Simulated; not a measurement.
# VO3La, PBE +U: a self-consistent calculation at fixed positions

Program: an electronic-structure code (development build), plane waves with its own PAW datasets. The cell is a known structure type with other elements put in, at an estimated volume. It was generated, and needn't be a real material.

## Input

Lengths are in Å, energies in eV and positions fractional. Keys for the starting density, mixing and convergence are left out.

```yaml
crystal:
  lattice:
    - [4.08232752, 0.0, 0.0]
    - [0.0, 4.08232752, 0.0]
    - [0.0, 0.0, 4.08232752]
  atoms:
    - { symbol: V, position: [0.0, 0.0, 0.0], spin: 2.0 }
    - { symbol: O, position: [0.5, 0.0, 0.0] }
    - { symbol: O, position: [0.0, 0.5, 0.0] }
    - { symbol: O, position: [0.0, 0.0, 0.5] }
    - { symbol: La, position: [0.5, 0.5, 0.5] }
kpoints:
  mp_grid: { grid: [5, 5, 5], shift: [0.0, 0.0, 0.0] }
magnetization:
  spin_polarized: true
scf:
  occupations: { method: fermi_dirac }
hamiltonian:
  pseudopotentials: { kind: paw }
  xc: pbe
  hubbard:
    projectors: all-electron-ortho-atomic
    sites: [{ species: V, l: d, u_eff: 6.69 }]
basis:
  ecutwfc: 420
```

## Result

- Free energy: -10867.2623 eV per cell, -2173.4525 eV per atom (its zero depends on the PAW datasets)
- Energy extrapolated to zero smearing: -10867.2623 eV per cell
- Valence electrons: 42
- k-points at the start of the run: 63 (the crystal's symmetry wasn't imposed)
- Spin: collinear
- Total spin moment of the cell: about 2.0 μB

Electrons near each atom are the smooth valence density's integral over a sphere (radii in Å: V 1.40, O 0.95, La 1.40). The spheres may overlap, only waves up to 11 Å⁻¹ are summed, and the values aren't ionic charges. The spin moments are the program's own, from other spheres that don't overlap.

| Atom | Electrons | Spin moment, μB |
|---|---|---|
| V 1 | 12.52 | 1.58 |
| O 2 | 5.68 | -0.01 |
| O 3 | 5.68 | -0.01 |
| O 4 | 5.68 | -0.01 |
| La 5 | 7.99 | 0.01 |

Eigenvalues of the Hubbard occupation matrices (spin up; spin down):

- V 1 3d: 0.10 0.23 0.23 0.99 0.99; 0.06 0.06 0.07 0.19 0.19

Long-wave Fourier components of the smooth valence density, as the integral over the cell of the density times exp(-iG·r), in electrons:

| h k l | d, Å | Re | Im |
|---|---|---|---|
| 0 0 1 | 4.082 | 9.05 | 0.00 |
| 0 1 0 | 4.082 | 9.05 | 0.00 |
| 1 0 0 | 4.082 | 9.05 | 0.00 |
| 0 1 1 | 2.887 | 7.30 | 0.00 |
| 0 1 -1 | 2.887 | 7.20 | 0.00 |
| 1 0 1 | 2.887 | 7.30 | 0.00 |
| 1 0 -1 | 2.887 | 7.20 | 0.00 |
| 1 1 0 | 2.887 | 7.30 | 0.00 |
| 1 -1 0 | 2.887 | 7.20 | 0.00 |
| 1 1 1 | 2.357 | -6.73 | 0.00 |
| 1 1 -1 | 2.357 | -6.82 | 0.00 |
| 1 -1 1 | 2.357 | -6.82 | 0.00 |
| 1 -1 -1 | 2.357 | -6.82 | 0.00 |
| 0 0 2 | 2.041 | 16.7 | 0.00 |

This state isn't known to be the ground state.
